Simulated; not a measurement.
# Na4HgP2, PBE: a self-consistent calculation at fixed positions

Program: an electronic-structure code (development build), plane waves with its own PAW datasets. The cell is strained, with displaced atoms. It was generated, and needn't be a real material.

## Input

Lengths are in Å, energies in eV and positions fractional. Keys for the starting density, mixing and convergence are left out.

```yaml
crystal:
  lattice:
    - [5.284153, 0.014045, -0.090891]
    - [-2.629913, 4.205543, 0.170322]
    - [-0.162056, -2.564144, 8.342379]
  atoms:
    - { symbol: Na, position: [0.218483, 0.386631, 0.623387] }
    - { symbol: Na, position: [0.780289, 0.58238, 0.369823] }
    - { symbol: Hg, position: [0.001934, 0.991151, 0.994606] }
    - { symbol: P, position: [0.048256, 0.14253, 0.255882] }
    - { symbol: P, position: [0.904192, 0.850015, 0.712417] }
    - { symbol: Na, position: [0.398837, 0.794259, 0.174717] }
    - { symbol: Na, position: [0.622339, 0.186788, 0.810843] }
kpoints:
  mp_grid: { grid: [4, 5, 2], shift: [0.5, 0.5, 0.5] }
magnetization:
  spin_polarized: false
scf:
  occupations: { method: fermi_dirac }
  lower_state_search: "off"
hamiltonian:
  pseudopotentials: { kind: paw }
  xc: pbe
basis:
  ecutwfc: 420
```

## Result

- Free energy: -21272.5105 eV per cell, -3038.9301 eV per atom (its zero depends on the PAW datasets)
- Energy extrapolated to zero smearing: -21272.5100 eV per cell
- Valence electrons: 66
- k-points at the start of the run: 20
- Spin: not polarised

Electrons near each atom are the smooth valence density's integral over a sphere (radii in Å: Na 1.40, Hg 1.40, P 1.39). The spheres may overlap, only waves up to 11 Å⁻¹ are summed, and the values aren't ionic charges.

| Atom | Electrons |
|---|---|
| Na 1 | 8.30 |
| Na 2 | 8.26 |
| Hg 3 | 18.88 |
| P 4 | 4.65 |
| P 5 | 4.49 |
| Na 6 | 8.26 |
| Na 7 | 8.26 |

Long-wave Fourier components of the smooth valence density, as its integral over the cell times exp(-iG·r), in electrons:

| h k l | d, Å | Re | Im |
|---|---|---|---|
| 0 0 1 | 8.411 | 12.6 | 0.60 |
| 1 -1 0 | 4.438 | 15.0 | 0.73 |
| 1 0 0 | 4.419 | 13.2 | 1.49 |
| 1 0 -1 | 4.227 | 9.03 | -0.84 |
| 0 0 2 | 4.205 | -0.86 | -1.13 |
| 1 -1 1 | 4.125 | 4.93 | 0.83 |
| 0 1 -1 | 4.111 | 11.2 | 0.01 |
| 0 1 0 | 4.063 | 11.7 | 0.06 |
| 1 -1 -1 | 3.751 | 5.05 | -0.15 |
| 1 0 1 | 3.658 | 6.70 | 0.07 |
| 0 1 -2 | 3.409 | 5.38 | 1.35 |
| 1 0 -2 | 3.352 | 36.1 | -3.55 |
| 0 1 1 | 3.329 | 36.8 | 3.78 |
| 1 -1 2 | 3.244 | 34.6 | -2.45 |

This state isn't known to be the ground state.
